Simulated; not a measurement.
# Cu4Sb4S8, r2SCAN: a self-consistent calculation at fixed positions

Program: an electronic-structure code (development build), plane waves with its own PAW datasets. The cell is strained, with displaced atoms. It was generated, and needn't be a real material.

## Input

Lengths are in Å, energies in eV and positions fractional. Keys for the starting density, mixing and convergence are left out.

```yaml
crystal:
  lattice:
    - [6.002199, 0.031512, 0.037204]
    - [0.019847, 3.580915, -0.061199]
    - [0.089519, -0.233798, 14.163821]
  atoms:
    - { symbol: Cu, position: [0.757706, 0.735403, 0.174492] }
    - { symbol: Cu, position: [0.738217, 0.31075, 0.655987] }
    - { symbol: Cu, position: [0.226535, 0.748754, 0.327988] }
    - { symbol: Cu, position: [0.25765, 0.238155, 0.832913] }
    - { symbol: Sb, position: [0.220739, 0.275535, 0.063121] }
    - { symbol: Sb, position: [0.265278, 0.749171, 0.568615] }
    - { symbol: Sb, position: [0.753283, 0.244811, 0.439075] }
    - { symbol: Sb, position: [0.757704, 0.681535, 0.937862] }
    - { symbol: S, position: [0.62756, 0.25687, 0.107846] }
    - { symbol: S, position: [0.883434, 0.757562, 0.598462] }
    - { symbol: S, position: [0.15465, 0.246333, 0.4017] }
    - { symbol: S, position: [0.369685, 0.775899, 0.889374] }
    - { symbol: S, position: [0.133237, 0.761419, 0.177558] }
    - { symbol: S, position: [0.357736, 0.259698, 0.681512] }
    - { symbol: S, position: [0.628334, 0.707515, 0.32783] }
    - { symbol: S, position: [0.85312, 0.229649, 0.836292] }
kpoints:
  mp_grid: { grid: [3, 5, 2], shift: [0.0, 0.5, 0.0] }
magnetization:
  spin_polarized: false
scf:
  occupations: { method: fermi_dirac }
  lower_state_search: "off"
hamiltonian:
  pseudopotentials: { kind: paw }
  xc: r2scan
basis:
  ecutwfc: 500
```

## Result

- Free energy: -59770.1074 eV per cell, -3735.6317 eV per atom (its zero depends on the PAW datasets)
- Energy extrapolated to zero smearing: -59770.1056 eV per cell
- Valence electrons: 184
- k-points at the start of the run: 16
- Spin: not polarised

Electrons near each atom are the smooth valence density's integral over a sphere (radii in Å: Cu 1.40, Sb 1.40, S 1.32). The spheres may overlap, only waves up to 11 Å⁻¹ are summed, and the values aren't ionic charges.

| Atom | Electrons |
|---|---|
| Cu 1 | 19.08 |
| Cu 2 | 18.97 |
| Cu 3 | 19.17 |
| Cu 4 | 19.29 |
| Sb 5 | 13.07 |
| Sb 6 | 13.17 |
| Sb 7 | 13.08 |
| Sb 8 | 13.27 |
| S 9 | 5.57 |
| S 10 | 5.77 |
| S 11 | 5.67 |
| S 12 | 5.79 |
| S 13 | 5.58 |
| S 14 | 5.55 |
| S 15 | 5.47 |
| S 16 | 5.61 |

Long-wave Fourier components of the smooth valence density, as the integral over the cell of the density times exp(-iG·r), in electrons:

| h k l | d, Å | Re | Im |
|---|---|---|---|
| 0 0 1 | 14.157 | -1.27 | -0.84 |
| 0 0 2 | 7.078 | -5.81 | -0.87 |
| 1 0 0 | 6.002 | 2.65 | -0.40 |
| 1 0 1 | 5.551 | 0.07 | -7.11 |
| 1 0 -1 | 5.500 | -3.02 | 4.33 |
| 0 0 3 | 4.719 | -1.10 | 8.18 |
| 1 0 2 | 4.607 | 27.7 | 3.98 |
| 1 0 -2 | 4.549 | -24.8 | 2.65 |
| 1 0 3 | 3.733 | -7.71 | -2.08 |
| 1 0 -3 | 3.687 | 1.97 | -0.81 |
| 0 1 0 | 3.579 | -11.5 | 0.24 |
| 0 0 4 | 3.539 | -46.4 | -1.72 |
| 0 1 -1 | 3.498 | -42.7 | 1.47 |
| 0 1 1 | 3.443 | 39.9 | -3.14 |

This state isn't known to be the ground state.
